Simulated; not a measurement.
# Ga4Ru2, r2SCAN: a self-consistent calculation at fixed positions

Program: an electronic-structure code (development build), plane waves with its own PAW datasets. The cell is a known structure type with other elements put in, at an estimated volume. It was generated, and needn't be a real material.

## Input

Lengths are in Å, energies in eV and positions fractional. Keys for the starting density, mixing and convergence are left out.

```yaml
crystal:
  lattice:
    - [-2.93829746, 2.93829746, 2.61820806]
    - [2.93829746, -2.93829746, 2.61820806]
    - [2.93829746, 2.93829746, -2.61820806]
  atoms:
    - { symbol: Ga, position: [0.665, 0.165, 0.83] }
    - { symbol: Ga, position: [0.165, 0.335, 0.5] }
    - { symbol: Ga, position: [0.335, 0.835, 0.17] }
    - { symbol: Ga, position: [0.835, 0.665, 0.5] }
    - { symbol: Ru, position: [0.25, 0.25, 0.0] }
    - { symbol: Ru, position: [0.75, 0.75, 0.0] }
kpoints:
  mp_grid: { grid: [5, 5, 4], shift: [0.5, 0.5, 0.0] }
magnetization:
  spin_polarized: false
scf:
  occupations: { method: methfessel_paxton, width: 0.1517 }
  lower_state_search: "off"
hamiltonian:
  pseudopotentials: { kind: paw }
  xc: r2scan
basis:
  ecutwfc: 500
```

## Result

- Free energy: -26943.2488 eV per cell, -4490.5415 eV per atom (its zero depends on the PAW datasets)
- Energy extrapolated to zero smearing: -26943.2468 eV per cell
- Valence electrons: 84
- k-points at the start of the run: 33
- Spin: not polarised

Electrons near each atom are the smooth valence density's integral over a sphere (radii in Å: Ga 1.40, Ru 1.40). The spheres may overlap, only waves up to 11 Å⁻¹ are summed, and the values aren't ionic charges.

| Atom | Electrons |
|---|---|
| Ga 1 | 12.28 |
| Ga 2 | 12.28 |
| Ga 3 | 12.28 |
| Ga 4 | 12.28 |
| Ru 5 | 15.62 |
| Ru 6 | 15.62 |

Long-wave Fourier components of the smooth valence density, as the integral over the cell of the density times exp(-iG·r), in electrons:

| h k l | d, Å | Re | Im |
|---|---|---|---|
| 0 0 1 | 4.155 | 13.5 | 0.00 |
| 1 -1 0 | 4.155 | 13.5 | 0.00 |
| 1 -1 1 | 2.938 | 1.72 | 0.00 |
| 1 -1 -1 | 2.938 | 1.72 | 0.00 |
| 1 1 -1 | 2.618 | 16.7 | 0.00 |
| 0 1 1 | 2.349 | 23.6 | 0.00 |
| 0 1 -2 | 2.349 | -23.6 | 0.00 |
| 1 0 1 | 2.349 | -23.6 | 0.00 |
| 1 0 -2 | 2.349 | 23.6 | 0.00 |
| 1 -2 0 | 2.349 | -23.6 | 0.00 |
| 1 -2 1 | 2.349 | 23.6 | 0.00 |
| 2 -1 0 | 2.349 | 23.6 | 0.00 |
| 2 -1 -1 | 2.349 | -23.6 | 0.00 |
| 2 0 -1 | 2.215 | -21.2 | 0.00 |

This state isn't known to be the ground state.
